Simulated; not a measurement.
# SrSe, PBE: a self-consistent calculation at fixed positions

Program: an electronic-structure code (development build), plane waves with its own PAW datasets. The cell is a known structure type with other elements put in, at an estimated volume. It was generated, and needn't be a real material.

## Input

Lengths are in Å, energies in eV and positions fractional. Keys for the starting density, mixing and convergence are left out.

```yaml
crystal:
  lattice:
    - [0.0, 3.172882, 3.172882]
    - [3.172882, 0.0, 3.172882]
    - [3.172882, 3.172882, 0.0]
  atoms:
    - { symbol: Sr, position: [0.0, 0.0, 0.0] }
    - { symbol: Se, position: [0.5, 0.5, 0.5] }
kpoints:
  mp_grid: { grid: [5, 5, 5], shift: [0.0, 0.0, 0.0] }
magnetization:
  spin_polarized: false
scf:
  occupations: { method: gaussian, width: 0.0853 }
  lower_state_search: "off"
hamiltonian:
  pseudopotentials: { kind: paw }
  xc: pbe
basis:
  ecutwfc: 420
```

## Result

- Free energy: -9017.4378 eV per cell, -4508.7189 eV per atom (its zero depends on the PAW datasets)
- Energy extrapolated to zero smearing: -9017.4378 eV per cell
- Valence electrons: 26
- k-points at the start of the run: 10
- Spin: not polarised

Electrons near each atom are the smooth valence density's integral over a sphere (radii in Å: Sr 1.40, Se 1.40). The spheres may overlap, only waves up to 11 Å⁻¹ are summed, and the values aren't ionic charges.

| Atom | Electrons |
|---|---|
| Sr 1 | 8.01 |
| Se 2 | 15.09 |

Long-wave Fourier components of the smooth valence density, as its integral over the cell times exp(-iG·r), in electrons:

| h k l | d, Å | Re | Im |
|---|---|---|---|
| 0 0 1 | 3.664 | -6.65 | 0.00 |
| 0 1 0 | 3.664 | -6.65 | 0.00 |
| 1 0 0 | 3.664 | -6.65 | 0.00 |
| 1 1 1 | 3.664 | -6.65 | 0.00 |
| 0 1 1 | 3.173 | 16.3 | 0.00 |
| 1 0 1 | 3.173 | 16.3 | 0.00 |
| 1 1 0 | 3.173 | 16.3 | 0.00 |
| 0 1 -1 | 2.244 | 11.6 | 0.00 |
| 1 0 -1 | 2.244 | 11.6 | 0.00 |
| 1 1 2 | 2.244 | 11.6 | 0.00 |
| 1 2 1 | 2.244 | 11.6 | 0.00 |
| 1 -1 0 | 2.244 | 11.6 | 0.00 |
| 2 1 1 | 2.244 | 11.6 | 0.00 |
| 0 1 2 | 1.913 | -5.27 | 0.00 |

This state isn't known to be the ground state.
